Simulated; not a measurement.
# K4Ge2As3, r2SCAN: a self-consistent calculation at fixed positions

Program: an electronic-structure code (development build), plane waves with its own PAW datasets. The cell is a crystal's, with a point defect. It was generated, and needn't be a real material.

## Input

Lengths are in Å, energies in eV and positions fractional. Keys for the starting density, mixing and convergence are left out.

```yaml
crystal:
  lattice:
    - [0.098106, -0.022395, 6.532677]
    - [6.619181, -3.408729, 3.377931]
    - [6.510511, 3.388749, -3.178783]
  atoms:
    - { symbol: K, position: [0.295634, 0.026496, 0.704055] }
    - { symbol: K, position: [0.656326, 0.962555, 0.334063] }
    - { symbol: K, position: [0.130865, 0.721924, 0.962749] }
    - { symbol: K, position: [0.806683, 0.33458, 0.970943] }
    - { symbol: Ge, position: [0.251752, 0.505455, 0.497462] }
    - { symbol: Ge, position: [0.736424, 0.491443, 0.492895] }
    - { symbol: As, position: [0.70647, 0.165026, 0.625661] }
    - { symbol: As, position: [0.178769, 0.421102, 0.780466] }
    - { symbol: As, position: [0.804719, 0.586362, 0.244275] }
kpoints:
  mp_grid: { grid: [4, 3, 3], shift: [0.5, 0.0, 0.5] }
magnetization:
  spin_polarized: false
scf:
  occupations: { method: fermi_dirac }
  lower_state_search: "off"
hamiltonian:
  pseudopotentials: { kind: paw }
  xc: r2scan
basis:
  ecutwfc: 500
```

## Result

- Free energy: -29371.7232 eV per cell, -3263.5248 eV per atom (its zero depends on the PAW datasets)
- Energy extrapolated to zero smearing: -29371.6933 eV per cell
- Valence electrons: 109
- k-points at the start of the run: 18
- Spin: not polarised

Electrons near each atom are the smooth valence density's integral over a sphere (radii in Å: K 1.40, Ge 1.40, As 1.40). The spheres may overlap, only waves up to 11 Å⁻¹ are summed, and the values aren't ionic charges.

| Atom | Electrons |
|---|---|
| K 1 | 7.86 |
| K 2 | 7.86 |
| K 3 | 7.91 |
| K 4 | 7.82 |
| Ge 5 | 12.93 |
| Ge 6 | 13.05 |
| As 7 | 14.12 |
| As 8 | 14.13 |
| As 9 | 14.34 |

Long-wave Fourier components of the smooth valence density, as its integral over the cell times exp(-iG·r), in electrons:

| h k l | d, Å | Re | Im |
|---|---|---|---|
| 0 1 1 | 6.563 | 31.0 | 13.4 |
| 0 1 0 | 6.027 | -32.1 | -9.91 |
| 0 0 1 | 6.013 | -22.8 | 12.5 |
| 1 1 0 | 5.918 | -9.28 | 7.97 |
| 1 0 -1 | 5.777 | -12.6 | -12.4 |
| 1 1 -1 | 4.718 | 13.4 | -15.0 |
| 1 0 0 | 4.686 | 6.38 | 13.3 |
| 1 2 0 | 3.875 | 11.3 | -2.66 |
| 1 1 1 | 3.849 | -11.5 | 2.80 |
| 1 0 -2 | 3.788 | -8.85 | -2.97 |
| 1 -1 -1 | 3.779 | 12.1 | 5.02 |
| 1 2 1 | 3.687 | 2.44 | 9.99 |
| 0 2 1 | 3.680 | -36.6 | 5.95 |
| 0 1 2 | 3.670 | -23.4 | -10.1 |

This state isn't known to be the ground state.
